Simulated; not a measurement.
# Sn2Rb4Au7, PBE: a self-consistent calculation at fixed positions

Program: an electronic-structure code (development build), plane waves with its own PAW datasets. The cell is strained, with displaced atoms. It was generated, and needn't be a real material.

## Input

Lengths are in Å, energies in eV and positions fractional. Keys for the starting density, mixing and convergence are left out.

```yaml
crystal:
  lattice:
    - [6.916409, 0.092048, 0.031445]
    - [-3.378488, 5.971076, 0.05277]
    - [-3.3868, 2.072438, 9.857325]
  atoms:
    - { symbol: Sn, position: [0.414659, 0.505035, 0.363517] }
    - { symbol: Sn, position: [0.560594, 0.445937, 0.655374] }
    - { symbol: Rb, position: [0.79372, 0.152566, 0.445218] }
    - { symbol: Rb, position: [0.188794, 0.806589, 0.565826] }
    - { symbol: Au, position: [0.971282, 0.002721, 0.96936] }
    - { symbol: Au, position: [0.756936, 0.163622, 0.77784] }
    - { symbol: Au, position: [0.765273, 0.767006, 0.761595] }
    - { symbol: Au, position: [0.220671, 0.216893, 0.779167] }
    - { symbol: Au, position: [0.22576, 0.769203, 0.243252] }
    - { symbol: Au, position: [0.788617, 0.775837, 0.221828] }
    - { symbol: Au, position: [0.201594, 0.163496, 0.240767] }
    - { symbol: Rb, position: [0.666467, 0.285943, 0.056068] }
    - { symbol: Rb, position: [0.284236, 0.652527, 0.943028] }
kpoints:
  mp_grid: { grid: [3, 3, 2], shift: [0.0, 0.0, 0.5] }
magnetization:
  spin_polarized: false
scf:
  occupations: { method: fermi_dirac }
  lower_state_search: "off"
hamiltonian:
  pseudopotentials: { kind: paw }
  xc: pbe
basis:
  ecutwfc: 420
```

## Result

- Free energy: -117166.3430 eV per cell, -9012.7956 eV per atom (its zero depends on the PAW datasets)
- Energy extrapolated to zero smearing: -117166.2835 eV per cell
- Valence electrons: 197
- k-points at the start of the run: 9
- Spin: not polarised

Electrons near each atom are the smooth valence density's integral over a sphere (radii in Å: Sn 1.40, Rb 1.40, Au 1.40). The spheres may overlap, only waves up to 11 Å⁻¹ are summed, and the values aren't ionic charges.

| Atom | Electrons |
|---|---|
| Sn 1 | 12.35 |
| Sn 2 | 12.50 |
| Rb 3 | 7.45 |
| Rb 4 | 7.45 |
| Au 5 | 17.94 |
| Au 6 | 17.98 |
| Au 7 | 17.93 |
| Au 8 | 17.86 |
| Au 9 | 17.84 |
| Au 10 | 17.74 |
| Au 11 | 17.82 |
| Rb 12 | 7.45 |
| Rb 13 | 7.45 |

Long-wave Fourier components of the smooth valence density, as its integral over the cell times exp(-iG·r), in electrons:

| h k l | d, Å | Re | Im |
|---|---|---|---|
| 0 0 1 | 9.848 | 14.7 | 4.65 |
| 1 0 0 | 5.963 | 11.4 | 1.45 |
| 0 1 0 | 5.867 | 21.5 | 0.57 |
| 1 -1 -1 | 5.816 | 16.6 | -1.41 |
| 0 1 1 | 5.615 | 48.7 | 0.56 |
| 1 0 -1 | 5.573 | 53.9 | 8.86 |
| 1 -1 0 | 5.494 | 51.2 | 2.07 |
| 0 0 2 | 4.924 | -63.6 | 10.7 |
| 1 0 1 | 4.731 | -10.1 | 2.16 |
| 1 -1 -2 | 4.631 | -5.82 | 1.07 |
| 0 1 -1 | 4.613 | -4.07 | -3.19 |
| 0 1 2 | 4.263 | 5.16 | 1.12 |
| 1 0 -2 | 4.192 | -4.03 | -3.24 |
| 1 -1 1 | 4.177 | 1.37 | 8.13 |

This state isn't known to be the ground state.
